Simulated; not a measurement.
# Mn2LuSn, a composed functional: a self-consistent calculation at fixed positions

Program: an electronic-structure code (development build), plane waves with its own PAW datasets. The cell is a known structure type with other elements put in, then strained and with its atoms displaced. It was generated, and needn't be a real material.

## Input

Lengths are in Å, energies in eV and positions fractional. Keys for the starting density, mixing and convergence are left out.

```yaml
crystal:
  lattice:
    - [0.00591, 3.312231, 3.305574]
    - [3.312158, -0.0007, 3.312184]
    - [3.315619, 3.322302, -0.004161]
  atoms:
    - { symbol: Mn, position: [0.182877, 0.17934, 0.309118] }
    - { symbol: Mn, position: [0.743979, 0.742467, 0.743554] }
    - { symbol: Lu, position: [0.937557, 0.978615, 0.051692] }
    - { symbol: Sn, position: [0.482953, 0.584911, 0.372643] }
kpoints:
  mp_grid: { grid: [5, 5, 5], shift: [0.0, 0.0, 0.5] }
magnetization:
  spin_polarized: false
scf:
  occupations: { method: cold, width: 0.0222 }
  lower_state_search: "off"
hamiltonian:
  pseudopotentials: { kind: paw }
  xc: { exchange: r2scan, correlation: pbe }
basis:
  ecutwfc: 500
```

## Result

- Free energy: -28582.5488 eV per cell, -7145.6372 eV per atom (its zero depends on the PAW datasets)
- Energy extrapolated to zero smearing: -28582.5489 eV per cell
- Valence electrons: 69
- k-points at the start of the run: 63
- Spin: not polarised

Electrons near each atom are the smooth valence density's integral over a sphere (radii in Å: Mn 1.40, Lu 1.40, Sn 1.40). The spheres may overlap, only waves up to 11 Å⁻¹ are summed, and the values aren't ionic charges.

| Atom | Electrons |
|---|---|
| Mn 1 | 14.55 |
| Mn 2 | 14.49 |
| Lu 3 | 23.15 |
| Sn 4 | 12.58 |

Long-wave Fourier components of the smooth valence density, as its integral over the cell times exp(-iG·r), in electrons:

| h k l | d, Å | Re | Im |
|---|---|---|---|
| 0 0 1 | 3.833 | 6.84 | -12.5 |
| 0 1 0 | 3.827 | 15.5 | 8.75 |
| 1 1 1 | 3.826 | 5.77 | -1.02 |
| 1 0 0 | 3.817 | 12.7 | 7.44 |
| 1 0 1 | 3.318 | 1.52 | 6.84 |
| 1 1 0 | 3.311 | 5.61 | -3.93 |
| 0 1 1 | 3.311 | 4.39 | -2.92 |
| 0 1 -1 | 2.347 | 29.0 | 6.70 |
| 1 1 2 | 2.347 | 33.9 | 6.52 |
| 1 2 1 | 2.342 | 33.5 | 12.3 |
| 1 0 -1 | 2.340 | 30.4 | 11.6 |
| 1 -1 0 | 2.340 | 36.4 | 7.15 |
| 2 1 1 | 2.340 | 31.4 | 19.3 |
| 1 0 2 | 2.003 | 16.2 | -8.64 |

This state isn't known to be the ground state.
